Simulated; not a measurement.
# Fe4As4S4, PBE: a self-consistent calculation at fixed positions

Program: an electronic-structure code (development build), plane waves with its own PAW datasets. The cell matches entry 2104741 of the Crystallography Open Database, at 1.028 times its volume per atom.

## Input

Lengths are in Å, energies in eV and positions fractional. Keys for the starting density, mixing and convergence are left out.

```yaml
crystal:
  lattice:
    - [5.795833, 0.0, 0.0]
    - [0.0, 5.721581, 0.0]
    - [-2.205718, 0.0, 5.407388]
  atoms:
    - { symbol: Fe, position: [0.272, 0.0, 0.289] }
    - { symbol: Fe, position: [0.728, 0.0, 0.711] }
    - { symbol: Fe, position: [0.275, 0.502, 0.787] }
    - { symbol: Fe, position: [0.725, 0.498, 0.213] }
    - { symbol: As, position: [0.154, 0.371, 0.363] }
    - { symbol: As, position: [0.846, 0.629, 0.637] }
    - { symbol: As, position: [0.155, 0.129, 0.863] }
    - { symbol: As, position: [0.845, 0.871, 0.137] }
    - { symbol: S, position: [0.346, 0.63, 0.175] }
    - { symbol: S, position: [0.654, 0.37, 0.825] }
    - { symbol: S, position: [0.343, 0.869, 0.675] }
    - { symbol: S, position: [0.657, 0.131, 0.325] }
kpoints:
  mp_grid: { grid: [4, 3, 4], shift: [0.0, 0.5, 0.0] }
magnetization:
  spin_polarized: false
scf:
  occupations: { method: methfessel_paxton, width: 0.0296 }
  lower_state_search: "off"
hamiltonian:
  pseudopotentials: { kind: paw }
  xc: pbe
basis:
  ecutwfc: 420
```

## Result

- Free energy: -40959.7461 eV per cell, -3413.3122 eV per atom (its zero depends on the PAW datasets)
- Energy extrapolated to zero smearing: -40959.7461 eV per cell
- Valence electrons: 148
- k-points at the start of the run: 26
- Spin: not polarised

Electrons near each atom are the smooth valence density's integral over a sphere (radii in Å: Fe 1.40, As 1.40, S 1.32). The spheres may overlap, only waves up to 11 Å⁻¹ are summed, and the values aren't ionic charges.

| Atom | Electrons |
|---|---|
| Fe 1 | 16.28 |
| Fe 2 | 16.28 |
| Fe 3 | 16.31 |
| Fe 4 | 16.31 |
| As 5 | 14.22 |
| As 6 | 14.22 |
| As 7 | 14.22 |
| As 8 | 14.22 |
| S 9 | 5.52 |
| S 10 | 5.52 |
| S 11 | 5.52 |
| S 12 | 5.52 |

Long-wave Fourier components of the smooth valence density, as its integral over the cell times exp(-iG·r), in electrons:

| h k l | d, Å | Re | Im |
|---|---|---|---|
| 0 1 0 | 5.722 | -0.04 | 0.00 |
| 0 0 1 | 5.407 | -0.35 | 0.00 |
| 1 0 0 | 5.367 | 10.7 | 0.00 |
| 1 0 -1 | 4.829 | -0.37 | 0.00 |
| 0 1 1 | 3.930 | 3.72 | 0.00 |
| 0 1 -1 | 3.930 | 4.42 | 0.00 |
| 1 1 0 | 3.914 | -18.2 | 0.00 |
| 1 -1 0 | 3.914 | 19.2 | 0.00 |
| 1 1 -1 | 3.690 | 38.2 | 0.00 |
| 1 -1 -1 | 3.690 | 38.1 | 0.00 |
| 1 0 1 | 3.245 | -0.06 | 0.00 |
| 1 0 -2 | 2.893 | -40.1 | 0.00 |
| 2 0 -1 | 2.874 | 1.07 | 0.00 |
| 0 2 0 | 2.861 | 41.9 | 0.00 |

This state isn't known to be the ground state.
